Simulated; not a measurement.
# O4Na4Cu4, r2SCAN: a self-consistent calculation at fixed positions

Program: an electronic-structure code (development build), plane waves with its own PAW datasets. The cell is a slab in vacuum. It was generated, and needn't be a real material.

## Input

Lengths are in Å, energies in eV and positions fractional. Keys for the starting density, mixing and convergence are left out.

```yaml
crystal:
  lattice:
    - [4.738487, 0.0, 0.0]
    - [-2.28389, 6.390141, 0.0]
    - [0.0, 0.0, 21.43281347]
  atoms:
    - { symbol: O, position: [0.311779, 0.182369, 0.41345832] }
    - { symbol: O, position: [0.660704, 0.845617, 0.39923469] }
    - { symbol: O, position: [0.663566, 0.837867, 0.59014172] }
    - { symbol: O, position: [0.364077, 0.216803, 0.60341184] }
    - { symbol: Na, position: [0.825655, 0.17834, 0.41729373] }
    - { symbol: Na, position: [0.191661, 0.815682, 0.39658816] }
    - { symbol: Na, position: [0.155476, 0.812876, 0.5944191] }
    - { symbol: Na, position: [0.846912, 0.162919, 0.59435625] }
    - { symbol: Cu, position: [0.497622, 0.490578, 0.41564549] }
    - { symbol: Cu, position: [0.659597, 0.791829, 0.51593505] }
    - { symbol: Cu, position: [0.46526, 0.560914, 0.58555274] }
    - { symbol: Cu, position: [0.291583, 0.214933, 0.50505135] }
kpoints:
  mp_grid: { grid: [4, 3, 1], shift: [0.0, 0.0, 0.0] }
magnetization:
  spin_polarized: false
scf:
  occupations: { method: fermi_dirac }
  lower_state_search: "off"
hamiltonian:
  pseudopotentials: { kind: paw }
  xc: r2scan
efield:
  axis: 3
  dipole_correction: true
basis:
  ecutwfc: 500
```

## Result

- Free energy: -34749.6233 eV per cell, -2895.8019 eV per atom (its zero depends on the PAW datasets)
- Energy extrapolated to zero smearing: -34749.6229 eV per cell
- Valence electrons: 136
- k-points at the start of the run: 7
- Spin: not polarised

Electrons near each atom are the smooth valence density's integral over a sphere (radii in Å: O 0.95, Na 1.40, Cu 1.40). The spheres may overlap, only waves up to 11 Å⁻¹ are summed, and the values aren't ionic charges.

| Atom | Electrons |
|---|---|
| O 1 | 5.57 |
| O 2 | 5.48 |
| O 3 | 5.87 |
| O 4 | 5.50 |
| Na 5 | 8.43 |
| Na 6 | 8.34 |
| Na 7 | 8.34 |
| Na 8 | 8.46 |
| Cu 9 | 18.31 |
| Cu 10 | 19.47 |
| Cu 11 | 18.90 |
| Cu 12 | 18.44 |

Long-wave Fourier components of the smooth valence density, as its integral over the cell times exp(-iG·r), in electrons:

| h k l | d, Å | Re | Im |
|---|---|---|---|
| 0 0 1 | 21.433 | -120 | 2.92 |
| 0 0 2 | 10.716 | 76.4 | -5.35 |
| 0 0 3 | 7.144 | -22.4 | 7.03 |
| 0 1 0 | 6.390 | -1.39 | 4.74 |
| 0 1 1 | 6.124 | -2.67 | -2.86 |
| 0 1 -1 | 6.124 | 4.29 | -4.07 |
| 0 1 2 | 5.489 | 8.47 | -1.10 |
| 0 1 -2 | 5.489 | -6.43 | 1.52 |
| 0 0 4 | 5.358 | -23.8 | -7.97 |
| 0 1 3 | 4.763 | -15.9 | 5.68 |
| 0 1 -3 | 4.763 | 7.47 | 1.50 |
| 1 0 0 | 4.462 | -42.9 | -6.17 |
| 1 -1 0 | 4.423 | 50.9 | 16.1 |
| 1 0 1 | 4.368 | 38.5 | 4.76 |

This state isn't known to be the ground state.
